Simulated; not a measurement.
# CoSiO2S4, PBEsol: a self-consistent calculation at fixed positions

Program: an electronic-structure code (development build), plane waves with its own PAW datasets. The cell is a known structure type with other elements put in, at an estimated volume. It was generated, and needn't be a real material.

## Input

Lengths are in Å, energies in eV and positions fractional. Keys for the starting density, mixing and convergence are left out.

```yaml
crystal:
  lattice:
    - [0.0, 5.090656, 0.0]
    - [5.090656, 0.0, 0.0]
    - [2.545328, 2.545328, -4.987768]
  atoms:
    - { symbol: Co, position: [0.0, 0.0, 0.0] }
    - { symbol: Si, position: [0.5, 0.5, 0.0] }
    - { symbol: O, position: [0.75, 0.25, 0.5] }
    - { symbol: O, position: [0.25, 0.75, 0.5] }
    - { symbol: S, position: [0.3931, 0.3931, 0.7534] }
    - { symbol: S, position: [0.6069, 0.1465, 0.2466] }
    - { symbol: S, position: [0.8535, 0.8535, 0.7534] }
    - { symbol: S, position: [0.1465, 0.6069, 0.2466] }
kpoints:
  mp_grid: { grid: [4, 4, 4], shift: [0.0, 0.0, 0.5] }
magnetization:
  spin_polarized: false
scf:
  occupations: { method: cold, width: 0.0115 }
  lower_state_search: "off"
hamiltonian:
  pseudopotentials: { kind: paw }
  xc: pbesol
basis:
  ecutwfc: 420
```

## Result

- Free energy: -10367.5491 eV per cell, -1295.9436 eV per atom (its zero depends on the PAW datasets)
- Energy extrapolated to zero smearing: -10367.5489 eV per cell
- Valence electrons: 57
- k-points at the start of the run: 11
- Spin: not polarised

Electrons near each atom are the smooth valence density's integral over a sphere (radii in Å: Co 1.39, Si 1.40, O 0.95, S 1.32). The spheres may overlap, only waves up to 11 Å⁻¹ are summed, and the values aren't ionic charges.

| Atom | Electrons |
|---|---|
| Co 1 | 16.65 |
| Si 2 | 4.53 |
| O 3 | 5.36 |
| O 4 | 5.36 |
| S 5 | 5.33 |
| S 6 | 5.33 |
| S 7 | 5.33 |
| S 8 | 5.33 |

Long-wave Fourier components of the smooth valence density, as its integral over the cell times exp(-iG·r), in electrons:

| h k l | d, Å | Re | Im |
|---|---|---|---|
| 0 0 1 | 4.988 | 7.26 | 0.00 |
| 0 1 0 | 4.534 | 11.0 | 0.00 |
| 0 1 1 | 4.534 | 11.0 | 0.00 |
| 1 0 0 | 4.534 | 11.0 | 0.00 |
| 1 0 1 | 4.534 | 11.0 | 0.00 |
| 1 1 1 | 3.600 | 5.81 | 0.00 |
| 1 -1 0 | 3.600 | 5.81 | 0.00 |
| 1 1 0 | 2.919 | 21.8 | 9.44 |
| 1 1 2 | 2.919 | 21.8 | -9.44 |
| 1 -1 1 | 2.919 | 21.8 | 9.44 |
| 1 -1 -1 | 2.919 | 21.8 | -9.44 |
| 0 1 2 | 2.784 | 12.0 | 0.00 |
| 0 1 -1 | 2.784 | 12.0 | 0.00 |
| 1 0 2 | 2.784 | 12.0 | 0.00 |

This state isn't known to be the ground state.
